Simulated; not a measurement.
# S6P2Tl2, a composed functional: a self-consistent calculation at fixed positions

Program: an electronic-structure code (development build), plane waves with its own PAW datasets. The cell is a known structure type with other elements put in, at an estimated volume, with no exact symmetry. It was generated, and needn't be a real material.

## Input

Lengths are in Å, energies in eV and positions fractional. Keys for the starting density, mixing and convergence are left out.

```yaml
crystal:
  lattice:
    - [0.03876157, 6.85258141, -0.02292185]
    - [3.85506864, -3.41898409, 4.43403422]
    - [3.88418064, 3.46359433, -4.42554741]
  atoms:
    - { symbol: S, position: [0.507843, 0.310997, 0.298527] }
    - { symbol: S, position: [0.490231, 0.695128, 0.691245] }
    - { symbol: P, position: [0.345066, 0.341167, 0.657567] }
    - { symbol: P, position: [0.656015, 0.662188, 0.333997] }
    - { symbol: Tl, position: [0.00868, 0.733374, 0.723841] }
    - { symbol: Tl, position: [0.004811, 0.257339, 0.253722] }
    - { symbol: S, position: [0.467002, 0.220624, 0.769608] }
    - { symbol: S, position: [0.985384, 0.235665, 0.780864] }
    - { symbol: S, position: [0.532724, 0.775744, 0.225283] }
    - { symbol: S, position: [0.014921, 0.779896, 0.219898] }
kpoints:
  mp_grid: { grid: [4, 3, 3], shift: [0.0, 0.0, 0.5] }
magnetization:
  spin_polarized: false
scf:
  occupations: { method: fermi_dirac }
  lower_state_search: "off"
hamiltonian:
  pseudopotentials: { kind: paw }
  xc: { exchange: rpbe, correlation: pbe }
basis:
  ecutwfc: 420
```

## Result

- Free energy: -29871.8821 eV per cell, -2987.1882 eV per atom (its zero depends on the PAW datasets)
- Energy extrapolated to zero smearing: -29871.8821 eV per cell
- Valence electrons: 72
- k-points at the start of the run: 19
- Spin: not polarised

Electrons near each atom are the smooth valence density's integral over a sphere (radii in Å: S 1.32, P 1.39, Tl 1.40). The spheres may overlap, only waves up to 11 Å⁻¹ are summed, and the values aren't ionic charges.

| Atom | Electrons |
|---|---|
| S 1 | 5.64 |
| S 2 | 5.63 |
| P 3 | 5.90 |
| P 4 | 6.05 |
| Tl 5 | 11.14 |
| Tl 6 | 11.14 |
| S 7 | 5.53 |
| S 8 | 5.51 |
| S 9 | 5.60 |
| S 10 | 5.52 |

Long-wave Fourier components of the smooth valence density, as the integral over the cell of the density times exp(-iG·r), in electrons:

| h k l | d, Å | Re | Im |
|---|---|---|---|
| 0 1 0 | 5.828 | -5.96 | 0.02 |
| 0 0 1 | 5.815 | -5.87 | -0.33 |
| 1 -1 1 | 5.433 | 8.30 | -1.03 |
| 1 0 0 | 5.397 | 7.86 | -0.93 |
| 1 0 1 | 5.160 | 10.2 | 0.25 |
| 1 -1 0 | 5.101 | 8.50 | 0.29 |
| 0 1 -1 | 4.418 | 8.54 | -0.70 |
| 0 1 1 | 3.869 | -2.62 | -1.84 |
| 2 -1 1 | 3.426 | 13.0 | -0.48 |
| 1 -1 2 | 3.362 | -2.45 | -0.10 |
| 1 -2 1 | 3.351 | -1.58 | -0.10 |
| 1 1 0 | 3.350 | -1.05 | -0.09 |
| 1 0 -1 | 3.329 | -1.98 | 0.20 |
| 1 0 2 | 3.163 | -11.7 | -1.01 |

This state isn't known to be the ground state.
